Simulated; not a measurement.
# Ge2F8Ti4, a composed functional: a self-consistent calculation at fixed positions

Program: an electronic-structure code (development build), plane waves with its own PAW datasets. The cell is a known structure type with other elements put in, at an estimated volume. It was generated, and needn't be a real material.

## Input

Lengths are in Å, energies in eV and positions fractional. Keys for the starting density, mixing and convergence are left out.

```yaml
crystal:
  lattice:
    - [0.0, 4.46904884, 4.46904884]
    - [4.46904884, 0.0, 4.46904884]
    - [4.46904884, 4.46904884, 0.0]
  atoms:
    - { symbol: Ge, position: [0.0, 0.0, 0.0] }
    - { symbol: Ge, position: [0.25, 0.25, 0.25] }
    - { symbol: F, position: [0.375, 0.375, 0.375] }
    - { symbol: F, position: [0.375, 0.875, 0.875] }
    - { symbol: F, position: [0.375, 0.375, 0.875] }
    - { symbol: F, position: [0.875, 0.375, 0.875] }
    - { symbol: F, position: [0.875, 0.375, 0.375] }
    - { symbol: F, position: [0.875, 0.875, 0.875] }
    - { symbol: F, position: [0.375, 0.875, 0.375] }
    - { symbol: F, position: [0.875, 0.875, 0.375] }
    - { symbol: Ti, position: [0.625, 0.625, 0.625] }
    - { symbol: Ti, position: [0.125, 0.625, 0.625] }
    - { symbol: Ti, position: [0.625, 0.625, 0.125] }
    - { symbol: Ti, position: [0.625, 0.125, 0.625] }
kpoints:
  mp_grid: { grid: [4, 4, 4], shift: [0.0, 0.0, 0.0] }
magnetization:
  spin_polarized: false
scf:
  occupations: { method: fermi_dirac, width: 0.0237 }
  lower_state_search: "off"
hamiltonian:
  pseudopotentials: { kind: paw }
  xc: { exchange: pbe, correlation: lyp }
basis:
  ecutwfc: 420
```

## Result

- Free energy: -25062.9969 eV per cell, -1790.2141 eV per atom (its zero depends on the PAW datasets)
- Energy extrapolated to zero smearing: -25062.9821 eV per cell
- Valence electrons: 132
- k-points at the start of the run: 8
- Spin: not polarised

Electrons near each atom are the smooth valence density's integral over a sphere (radii in Å: Ge 1.40, F 0.96, Ti 1.40). The spheres may overlap, only waves up to 11 Å⁻¹ are summed, and the values aren't ionic charges.

| Atom | Electrons |
|---|---|
| Ge 1 | 13.38 |
| Ge 2 | 13.38 |
| F 3 | 6.77 |
| F 4 | 6.77 |
| F 5 | 6.77 |
| F 6 | 6.77 |
| F 7 | 6.77 |
| F 8 | 6.77 |
| F 9 | 6.77 |
| F 10 | 6.77 |
| Ti 11 | 10.92 |
| Ti 12 | 10.92 |
| Ti 13 | 10.92 |
| Ti 14 | 10.92 |

Long-wave Fourier components of the smooth valence density, as its integral over the cell times exp(-iG·r), in electrons:

| h k l | d, Å | Re | Im |
|---|---|---|---|
| 0 0 1 | 5.160 | -2.06 | 2.06 |
| 0 1 0 | 5.160 | -2.06 | 2.06 |
| 1 0 0 | 5.160 | -2.06 | 2.06 |
| 1 1 1 | 5.160 | -2.06 | -2.06 |
| 0 1 -1 | 3.160 | 19.9 | 0.00 |
| 1 0 -1 | 3.160 | 19.9 | 0.00 |
| 1 1 2 | 3.160 | 19.9 | 0.00 |
| 1 -1 0 | 3.160 | 19.9 | 0.00 |
| 1 2 1 | 3.160 | 19.9 | 0.00 |
| 2 1 1 | 3.160 | 19.9 | 0.00 |
| 0 1 2 | 2.695 | 18.5 | 18.5 |
| 0 2 1 | 2.695 | 18.5 | 18.5 |
| 1 0 2 | 2.695 | 18.5 | 18.5 |
| 1 1 -1 | 2.695 | 18.5 | -18.5 |

This state isn't known to be the ground state.
